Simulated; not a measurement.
# B3Ag2, r2SCAN: a self-consistent calculation at fixed positions

Program: an electronic-structure code (development build), plane waves with its own PAW datasets. The cell is a crystal's, with a point defect. It was generated, and needn't be a real material.

## Input

Lengths are in Å, energies in eV and positions fractional. Keys for the starting density, mixing and convergence are left out.

```yaml
crystal:
  lattice:
    - [3.001766, -0.004975, -3.225393]
    - [-1.49303, 2.573484, 0.011262]
    - [2.985281, 0.013595, 3.210129]
  atoms:
    - { symbol: B, position: [0.412548, 0.668759, 0.911473] }
    - { symbol: B, position: [0.921764, 0.676418, 0.416456] }
    - { symbol: B, position: [0.583345, 0.333427, 0.086548] }
    - { symbol: Ag, position: [0.999756, 0.004342, 0.00377] }
    - { symbol: Ag, position: [0.503676, 0.009065, 0.507131] }
kpoints:
  mp_grid: { grid: [5, 7, 5], shift: [0.5, 0.0, 0.5] }
magnetization:
  spin_polarized: false
scf:
  occupations: { method: fermi_dirac }
  lower_state_search: "off"
hamiltonian:
  pseudopotentials: { kind: paw }
  xc: r2scan
basis:
  ecutwfc: 500
```

## Result

- Free energy: -15671.6486 eV per cell, -3134.3297 eV per atom (its zero depends on the PAW datasets)
- Energy extrapolated to zero smearing: -15671.6259 eV per cell
- Valence electrons: 47
- k-points at the start of the run: 88
- Spin: not polarised

Electrons near each atom are the smooth valence density's integral over a sphere (radii in Å: B 1.15, Ag 1.40). The spheres may overlap, only waves up to 11 Å⁻¹ are summed, and the values aren't ionic charges.

| Atom | Electrons |
|---|---|
| B 1 | 3.14 |
| B 2 | 2.87 |
| B 3 | 3.49 |
| Ag 4 | 18.54 |
| Ag 5 | 18.54 |

Long-wave Fourier components of the smooth valence density, as its integral over the cell times exp(-iG·r), in electrons:

| h k l | d, Å | Re | Im |
|---|---|---|---|
| 1 0 0 | 4.040 | -1.67 | 1.26 |
| 0 0 1 | 4.034 | 1.69 | -0.66 |
| 1 0 -1 | 3.218 | 21.7 | 0.65 |
| 1 -1 0 | 2.708 | -0.01 | -1.29 |
| 0 1 -1 | 2.693 | 0.01 | -1.12 |
| 1 0 1 | 2.591 | 20.7 | -1.80 |
| 1 -1 1 | 2.585 | 20.6 | 0.75 |
| 0 1 0 | 2.576 | 20.7 | -0.05 |
| 2 -1 0 | 2.022 | 17.7 | -0.01 |
| 2 0 0 | 2.020 | 17.7 | -0.06 |
| 0 0 2 | 2.017 | 17.6 | -0.85 |
| 1 -1 -1 | 2.017 | 17.6 | 1.49 |
| 0 1 -2 | 2.008 | 17.6 | 0.78 |
| 1 1 -1 | 2.005 | 17.4 | -0.69 |

This state isn't known to be the ground state.
